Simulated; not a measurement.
# Co5Gd, PBE +U: a self-consistent calculation at fixed positions

Program: an electronic-structure code (development build), plane waves with its own PAW datasets. The cell matches entry 1540134 of the Crystallography Open Database, at 1.040 times its volume per atom.

## Input

Lengths are in Å, energies in eV and positions fractional. Keys for the starting density, mixing and convergence are left out.

```yaml
crystal:
  lattice:
    - [5.02832679, 0.0, 0.0]
    - [-2.51416339, 4.3546546, 0.0]
    - [0.0, 0.0, 4.02529565]
  atoms:
    - { symbol: Co, position: [0.5, 0.0, 0.5] }
    - { symbol: Co, position: [0.5, 0.5, 0.5] }
    - { symbol: Co, position: [0.0, 0.5, 0.5] }
    - { symbol: Co, position: [0.3333, 0.6667, 0.0] }
    - { symbol: Co, position: [0.6666, 0.3333, 0.0] }
    - { symbol: Gd, position: [0.0, 0.0, 0.0] }
kpoints:
  mp_grid: { grid: [4, 4, 5], shift: [0.0, 0.0, 0.0] }
magnetization:
  spin_polarized: true
scf:
  occupations: { method: fermi_dirac, width: 0.0204 }
hamiltonian:
  pseudopotentials: { kind: paw }
  xc: pbe
  hubbard:
    projectors: all-electron-ortho-atomic
    sites:
      - { species: Co, l: d, u_eff: 6.81 }
      - { species: Gd, l: f, u_eff: 3.44 }
basis:
  ecutwfc: 420
```

## Result

- Free energy: -34948.5734 eV per cell, -5824.7622 eV per atom (its zero depends on the PAW datasets)
- Energy extrapolated to zero smearing: -34948.5720 eV per cell
- Valence electrons: 103
- k-points at the start of the run: 42 (the crystal's symmetry wasn't imposed)
- Spin: collinear
- Total spin moment of the cell: about -2.1 μB

Electrons near each atom are the smooth valence density's integral over a sphere (radii in Å: Co 1.39, Gd 1.40). The spheres may overlap, only waves up to 11 Å⁻¹ are summed, and the values aren't ionic charges. The spin moments are the program's own, from other spheres that don't overlap.

| Atom | Electrons | Spin moment, μB |
|---|---|---|
| Co 1 | 16.78 | 1.81 |
| Co 2 | 16.79 | -1.90 |
| Co 3 | 16.80 | 1.87 |
| Co 4 | 16.78 | 1.85 |
| Co 5 | 16.78 | 1.85 |
| Gd 6 | 15.75 | -7.23 |

Long-wave Fourier components of the smooth valence density, as its integral over the cell times exp(-iG·r), in electrons:

| h k l | d, Å | Re | Im |
|---|---|---|---|
| 1 0 0 | 4.355 | -15.8 | 0.00 |
| 1 -1 0 | 4.355 | -15.8 | 0.00 |
| 0 1 0 | 4.355 | -15.8 | 0.00 |
| 0 0 1 | 4.025 | -1.37 | 0.00 |
| 1 0 1 | 2.956 | 10.2 | 0.00 |
| 1 0 -1 | 2.956 | 10.2 | 0.00 |
| 1 -1 1 | 2.956 | 10.2 | 0.00 |
| 1 -1 -1 | 2.956 | 10.2 | 0.00 |
| 0 1 1 | 2.956 | 10.2 | 0.00 |
| 0 1 -1 | 2.956 | 10.2 | 0.00 |
| 2 -1 0 | 2.514 | 20.1 | 0.01 |
| 1 1 0 | 2.514 | 20.1 | 0.01 |
| 1 -2 0 | 2.514 | 20.1 | 0.01 |
| 2 0 0 | 2.177 | 27.9 | -0.01 |

A later search on this cell and these settings reached a lower state, so the state above isn't the ground state.
